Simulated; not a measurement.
# LaAs2Zn2, a composed functional: a self-consistent calculation at fixed positions

Program: an electronic-structure code (development build), plane waves with its own PAW datasets. The cell is a known structure type with other elements put in, then strained and with its atoms displaced. It was generated, and needn't be a real material.

## Input

Lengths are in Å, energies in eV and positions fractional. Keys for the starting density, mixing and convergence are left out.

```yaml
crystal:
  lattice:
    - [0.077009, 3.940923, 0.00029]
    - [3.967153, 0.077009, -0.014383]
    - [2.045751, 2.008489, -6.718647]
  atoms:
    - { symbol: La, position: [0.017496, 0.963449, 0.007142] }
    - { symbol: As, position: [0.338224, 0.400865, 0.274258] }
    - { symbol: As, position: [0.628071, 0.652466, 0.720813] }
    - { symbol: Zn, position: [0.724492, 0.237158, 0.49906] }
    - { symbol: Zn, position: [0.26617, 0.808221, 0.474568] }
kpoints:
  mp_grid: { grid: [3, 3, 2], shift: [0, 0, 0] }
magnetization:
  spin_polarized: false
scf:
  occupations: { method: fermi_dirac }
hamiltonian:
  pseudopotentials: { kind: paw }
  xc: { exchange: pbe, correlation: pbe, exx: { coeff: 0.24 } }
basis:
  ecutwfc: 420
```

## Result

The hybrid ran on the mesh above. Its free energy and density were then corrected to a 5×5×3 mesh, by adding the change that a PBE run showed between the two meshes.

- Free energy: -22608.6088 eV per cell, -4521.7218 eV per atom (its zero depends on the PAW datasets)
- Valence electrons: 65
- k-points at the start of the run: 10
- Spin: not polarised

Electrons near each atom are the smooth valence density's integral over a sphere (radii in Å: La 1.40, As 1.40, Zn 1.40). The spheres may overlap, only waves up to 11 Å⁻¹ are summed, and the values aren't ionic charges.

| Atom | Electrons |
|---|---|
| La 1 | 8.11 |
| As 2 | 14.36 |
| As 3 | 14.25 |
| Zn 4 | 11.50 |
| Zn 5 | 11.52 |

Long-wave Fourier components of the smooth valence density, as its integral over the cell times exp(-iG·r), in electrons:

| h k l | d, Å | Re | Im |
|---|---|---|---|
| 0 0 1 | 6.712 | -17.8 | -2.25 |
| 0 1 1 | 3.810 | -10.7 | 3.27 |
| 0 1 0 | 3.795 | -6.58 | 3.43 |
| 1 0 0 | 3.780 | -11.2 | -2.19 |
| 1 0 1 | 3.779 | -9.13 | -2.66 |
| 0 0 2 | 3.356 | 1.72 | 1.82 |
| 0 1 2 | 2.978 | 23.0 | -1.88 |
| 1 0 -1 | 2.957 | 24.8 | 1.15 |
| 0 1 -1 | 2.957 | 15.0 | -0.81 |
| 1 0 2 | 2.956 | 20.7 | 1.61 |
| 1 1 1 | 2.850 | 7.21 | -0.16 |
| 1 -1 0 | 2.741 | 5.38 | 1.27 |
| 1 1 2 | 2.628 | 14.5 | 0.99 |
| 1 1 0 | 2.619 | 15.1 | -1.14 |

This state isn't known to be the ground state.
